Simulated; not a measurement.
# CeNaRb2F6, r2SCAN: a self-consistent calculation at fixed positions

Program: an electronic-structure code (development build), plane waves with its own PAW datasets. The cell is a known structure type with other elements put in, at an estimated volume. It was generated, and needn't be a real material.

## Input

Lengths are in Å, energies in eV and positions fractional. Keys for the starting density, mixing and convergence are left out.

```yaml
crystal:
  lattice:
    - [0.0, 4.63055674, 4.63055674]
    - [4.63055674, 0.0, 4.63055674]
    - [4.63055674, 4.63055674, 0.0]
  atoms:
    - { symbol: Ce, position: [0.0, 0.0, 0.0], spin: -2.0 }
    - { symbol: Na, position: [0.5, 0.5, 0.5] }
    - { symbol: Rb, position: [0.25, 0.25, 0.25] }
    - { symbol: Rb, position: [0.75, 0.75, 0.75] }
    - { symbol: F, position: [0.74943005, 0.25056995, 0.25056995] }
    - { symbol: F, position: [0.25056995, 0.74943005, 0.74943005] }
    - { symbol: F, position: [0.25056995, 0.74943005, 0.25056995] }
    - { symbol: F, position: [0.74943005, 0.25056995, 0.74943005] }
    - { symbol: F, position: [0.25056995, 0.25056995, 0.74943005] }
    - { symbol: F, position: [0.74943005, 0.74943005, 0.25056995] }
kpoints:
  mp_grid: { grid: [4, 4, 4], shift: [0.0, 0.0, 0.0] }
magnetization:
  spin_polarized: true
scf:
  occupations: { method: fermi_dirac, width: 0.0249 }
  lower_state_search: "off"
hamiltonian:
  pseudopotentials: { kind: paw }
  xc: r2scan
basis:
  ecutwfc: 500
```

## Result

- Free energy: -19510.3166 eV per cell, -1951.0317 eV per atom (its zero depends on the PAW datasets)
- Valence electrons: 81
- Spin: collinear
- Total spin moment of the cell: about -1.0 μB

Electrons near each atom are the smooth valence density's integral over a sphere (radii in Å: Ce 1.40, Na 1.40, Rb 1.40, F 0.96). The spheres may overlap, only waves up to 11 Å⁻¹ are summed, and the values aren't ionic charges. The spin moments are the program's own, from other spheres that don't overlap.

| Atom | Electrons | Spin moment, μB |
|---|---|---|
| Ce 1 | 9.35 | -0.94 |
| Na 2 | 8.39 | 0.00 |
| Rb 3 | 7.43 | 0.00 |
| Rb 4 | 7.43 | 0.00 |
| F 5 | 6.72 | 0.01 |
| F 6 | 6.72 | 0.01 |
| F 7 | 6.72 | 0.01 |
| F 8 | 6.72 | 0.01 |
| F 9 | 6.72 | 0.01 |
| F 10 | 6.72 | 0.01 |

Long-wave Fourier components of the smooth valence density, as its integral over the cell times exp(-iG·r), in electrons:

| h k l | d, Å | Re | Im |
|---|---|---|---|
| 0 0 1 | 5.347 | 0.30 | 0.00 |
| 0 1 0 | 5.347 | 0.30 | 0.00 |
| 1 0 0 | 5.347 | 0.30 | 0.00 |
| 1 1 1 | 5.347 | 0.30 | 0.00 |
| 0 1 1 | 4.631 | 15.9 | 0.00 |
| 1 0 1 | 4.631 | 15.9 | 0.00 |
| 1 1 0 | 4.631 | 15.9 | 0.00 |
| 1 2 1 | 3.274 | 9.83 | 0.00 |
| 2 1 1 | 3.274 | 9.83 | 0.00 |
| 0 1 -1 | 3.274 | 9.83 | 0.00 |
| 1 0 -1 | 3.274 | 9.83 | 0.00 |
| 1 1 2 | 3.274 | 9.83 | 0.00 |
| 1 -1 0 | 3.274 | 9.83 | 0.00 |
| 1 1 -1 | 2.792 | -2.30 | 0.00 |

This state isn't known to be the ground state. An open f shell has many self-consistent states, and a run often ends in a higher one.
